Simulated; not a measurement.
# Fe6O8, PBE: a self-consistent calculation at fixed positions

Program: an electronic-structure code (development build), plane waves with its own PAW datasets. The cell is strained, with displaced atoms. It was generated, and needn't be a real material.

## Input

Lengths are in Å, energies in eV and positions fractional. Keys for the starting density, mixing and convergence are left out.

```yaml
crystal:
  lattice:
    - [-0.06675, 4.26827, 4.277408]
    - [4.08265, -0.009493, 4.220151]
    - [4.078635, 4.206997, -0.005477]
  atoms:
    - { symbol: Fe, position: [0.124545, 0.147549, 0.131182] }
    - { symbol: Fe, position: [0.891616, 0.87038, 0.874277] }
    - { symbol: Fe, position: [0.491051, 0.511358, 0.457165] }
    - { symbol: Fe, position: [0.986058, 0.49228, 0.516739] }
    - { symbol: Fe, position: [0.514192, 0.481765, 0.989281] }
    - { symbol: Fe, position: [0.508764, 0.994063, 0.509863] }
    - { symbol: O, position: [0.251699, 0.253435, 0.236619] }
    - { symbol: O, position: [0.228616, 0.717615, 0.768158] }
    - { symbol: O, position: [0.245073, 0.241724, 0.777015] }
    - { symbol: O, position: [0.770721, 0.228821, 0.750368] }
    - { symbol: O, position: [0.773467, 0.253775, 0.238224] }
    - { symbol: O, position: [0.763317, 0.783771, 0.737217] }
    - { symbol: O, position: [0.267416, 0.757109, 0.231724] }
    - { symbol: O, position: [0.789322, 0.748012, 0.222894] }
kpoints:
  mp_grid: { grid: [4, 4, 4], shift: [0.5, 0.5, 0.0] }
magnetization:
  spin_polarized: false
scf:
  occupations: { method: fermi_dirac }
  lower_state_search: "off"
hamiltonian:
  pseudopotentials: { kind: paw }
  xc: pbe
basis:
  ecutwfc: 420
```

## Result

- Free energy: -31411.6537 eV per cell, -2243.6895 eV per atom (its zero depends on the PAW datasets)
- Energy extrapolated to zero smearing: -31411.2752 eV per cell
- Valence electrons: 144
- k-points at the start of the run: 32
- Spin: not polarised

Electrons near each atom are the smooth valence density's integral over a sphere (radii in Å: Fe 1.40, O 0.95). The spheres may overlap, only waves up to 11 Å⁻¹ are summed, and the values aren't ionic charges.

| Atom | Electrons |
|---|---|
| Fe 1 | 17.87 |
| Fe 2 | 18.29 |
| Fe 3 | 15.74 |
| Fe 4 | 15.57 |
| Fe 5 | 15.60 |
| Fe 6 | 15.43 |
| O 7 | 5.74 |
| O 8 | 5.68 |
| O 9 | 5.65 |
| O 10 | 5.68 |
| O 11 | 5.67 |
| O 12 | 5.67 |
| O 13 | 5.61 |
| O 14 | 5.68 |

Long-wave Fourier components of the smooth valence density, as the integral over the cell of the density times exp(-iG·r), in electrons:

| h k l | d, Å | Re | Im |
|---|---|---|---|
| 1 0 0 | 4.923 | -3.65 | 1.17 |
| 0 1 0 | 4.835 | -8.79 | -1.89 |
| 0 0 1 | 4.828 | -4.51 | -0.73 |
| 1 1 1 | 4.818 | 4.16 | -0.35 |
| 1 1 0 | 4.251 | -0.76 | 1.17 |
| 1 0 1 | 4.242 | 0.05 | 2.03 |
| 0 1 1 | 4.113 | -2.91 | 0.98 |
| 2 1 1 | 3.021 | -23.2 | 12.5 |
| 0 1 -1 | 2.985 | 21.5 | -5.57 |
| 1 0 -1 | 2.978 | 23.0 | -5.39 |
| 1 -1 0 | 2.978 | 22.0 | 1.56 |
| 1 2 1 | 2.934 | -21.7 | -0.05 |
| 1 1 2 | 2.928 | -23.7 | 11.6 |
| 2 1 0 | 2.578 | -35.6 | 0.45 |

This state isn't known to be the ground state. Spin polarisation was switched off, and a magnetic state may lie much lower.
